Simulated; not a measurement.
# IrH6, r2SCAN: a self-consistent calculation at fixed positions

Program: an electronic-structure code (development build), plane waves with its own PAW datasets. The system is an isolated atom, molecule or cluster in a periodic box.

## Input

Lengths are in Å, energies in eV and positions fractional. Keys for the starting density, mixing and convergence are left out.

```yaml
crystal:
  lattice:
    - [13.239175, 0.0, 0.0]
    - [0.0, 13.239175, 0.0]
    - [0.0, 0.0, 13.239175]
  atoms:
    - { symbol: Ir, position: [0.5, 0.5, 0.5], spin: 1 }
    - { symbol: H, position: [0.624696083, 0.5, 0.5] }
    - { symbol: H, position: [0.5, 0.624696083, 0.5] }
    - { symbol: H, position: [0.375303917, 0.5, 0.5] }
    - { symbol: H, position: [0.5, 0.375303917, 0.5] }
    - { symbol: H, position: [0.5, 0.5, 0.624696083] }
    - { symbol: H, position: [0.5, 0.5, 0.375303917] }
kpoints:
  mp_grid: { grid: [1, 1, 1], shift: [0.0, 0.0, 0.0] }
magnetization:
  spin_polarized: true
scf:
  occupations: { method: cold, width: 0.0167 }
hamiltonian:
  pseudopotentials: { kind: paw }
  xc: r2scan
total_charge: -1
basis:
  ecutwfc: 500
```

## Result

- Free energy: -12041.6819 eV per cell, -1720.2403 eV per atom (its zero depends on the PAW datasets)
- Energy extrapolated to zero smearing: -12041.6819 eV per cell
- Valence electrons: 24
- k-points at the start of the run: 1 (the crystal's symmetry wasn't imposed)
- Spin: collinear
- Total spin moment of the cell: about 2.0 μB

Electrons near each atom are the smooth valence density's integral over a sphere (radii in Å: Ir 1.40, H 0.66). The spheres may overlap, only waves up to 11 Å⁻¹ are summed, and the values aren't ionic charges. The spin moments are the program's own, from other spheres that don't overlap.

| Atom | Electrons | Spin moment, μB |
|---|---|---|
| Ir 1 | 16.13 | 0.84 |
| H 2 | 0.71 | 0.00 |
| H 3 | 0.71 | 0.00 |
| H 4 | 0.71 | 0.00 |
| H 5 | 0.71 | 0.00 |
| H 6 | 0.71 | 0.00 |
| H 7 | 0.71 | 0.00 |

Long-wave Fourier components of the smooth valence density, as its integral over the cell times exp(-iG·r), in electrons:

| h k l | d, Å | Re | Im |
|---|---|---|---|
| 0 0 1 | 13.239 | -22.5 | 0.00 |
| 0 1 0 | 13.239 | -22.5 | 0.00 |
| 1 0 0 | 13.239 | -22.5 | 0.00 |
| 0 1 1 | 9.361 | 21.1 | 0.00 |
| 0 1 -1 | 9.361 | 21.1 | 0.00 |
| 1 0 1 | 9.361 | 21.1 | 0.00 |
| 1 0 -1 | 9.361 | 21.1 | 0.00 |
| 1 1 0 | 9.361 | 21.2 | 0.00 |
| 1 -1 0 | 9.361 | 21.1 | 0.00 |
| 1 1 1 | 7.644 | -19.9 | 0.00 |
| 1 1 -1 | 7.644 | -19.9 | 0.00 |
| 1 -1 1 | 7.644 | -19.8 | 0.00 |
| 1 -1 -1 | 7.644 | -19.8 | 0.00 |
| 0 0 2 | 6.620 | 18.9 | 0.00 |

This state isn't known to be the ground state.
